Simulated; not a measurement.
# Er4Cu4, a composed functional: a self-consistent calculation at fixed positions

Program: an electronic-structure code (development build), plane waves with its own PAW datasets. The cell is a known structure type with other elements put in, at an estimated volume. It was generated, and needn't be a real material.

## Input

Lengths are in Å, energies in eV and positions fractional. Keys for the starting density, mixing and convergence are left out.

```yaml
crystal:
  lattice:
    - [7.015743, 0.0, 0.0]
    - [0.0, 4.132561, 0.0]
    - [0.0, 0.0, 6.112346]
  atoms:
    - { symbol: Er, position: [0.167, 0.25, 0.1469] }
    - { symbol: Er, position: [0.333, 0.75, 0.6469] }
    - { symbol: Er, position: [0.667, 0.25, 0.3531] }
    - { symbol: Er, position: [0.833, 0.75, 0.8531] }
    - { symbol: Cu, position: [0.0413, 0.25, 0.6034] }
    - { symbol: Cu, position: [0.4587, 0.75, 0.1034] }
    - { symbol: Cu, position: [0.5413, 0.25, 0.8966] }
    - { symbol: Cu, position: [0.9587, 0.75, 0.3966] }
kpoints:
  mp_grid: { grid: [3, 4, 3], shift: [0.0, 0.5, 0.5] }
magnetization:
  spin_polarized: false
scf:
  occupations: { method: fermi_dirac, width: 0.0386 }
  lower_state_search: "off"
hamiltonian:
  pseudopotentials: { kind: paw }
  xc: { exchange: { b88: 0.6, rpbe: 0.4 }, correlation: pbe }
basis:
  ecutwfc: 420
```

## Result

- Free energy: -74971.3567 eV per cell, -9371.4196 eV per atom (its zero depends on the PAW datasets)
- Energy extrapolated to zero smearing: -74971.0202 eV per cell
- Valence electrons: 164
- k-points at the start of the run: 8
- Spin: not polarised

Electrons near each atom are the smooth valence density's integral over a sphere (radii in Å: Er 1.40, Cu 1.40). The spheres may overlap, only waves up to 11 Å⁻¹ are summed, and the values aren't ionic charges.

| Atom | Electrons |
|---|---|
| Er 1 | 19.99 |
| Er 2 | 19.99 |
| Er 3 | 19.99 |
| Er 4 | 19.99 |
| Cu 5 | 18.55 |
| Cu 6 | 18.55 |
| Cu 7 | 18.55 |
| Cu 8 | 18.55 |

Long-wave Fourier components of the smooth valence density, as the integral over the cell of the density times exp(-iG·r), in electrons:

| h k l | d, Å | Re | Im |
|---|---|---|---|
| 1 0 1 | 4.609 | -30.3 | 0.00 |
| 1 0 -1 | 4.609 | -30.3 | 0.00 |
| 2 0 0 | 3.508 | 21.8 | 0.00 |
| 0 1 1 | 3.424 | -12.9 | 0.00 |
| 0 1 -1 | 3.424 | 12.9 | 0.00 |
| 1 1 1 | 3.077 | -19.0 | 0.00 |
| 1 1 -1 | 3.077 | -19.0 | 0.00 |
| 1 -1 1 | 3.077 | 19.0 | 0.00 |
| 1 -1 -1 | 3.077 | 19.0 | 0.00 |
| 0 0 2 | 3.056 | -0.41 | 0.00 |
| 2 0 1 | 3.042 | -22.9 | 0.00 |
| 2 0 -1 | 3.042 | 22.9 | 0.00 |
| 1 0 2 | 2.802 | -60.5 | 0.00 |
| 1 0 -2 | 2.802 | 60.5 | 0.00 |

This state isn't known to be the ground state. Spin polarisation was switched off, and a magnetic state may lie much lower.
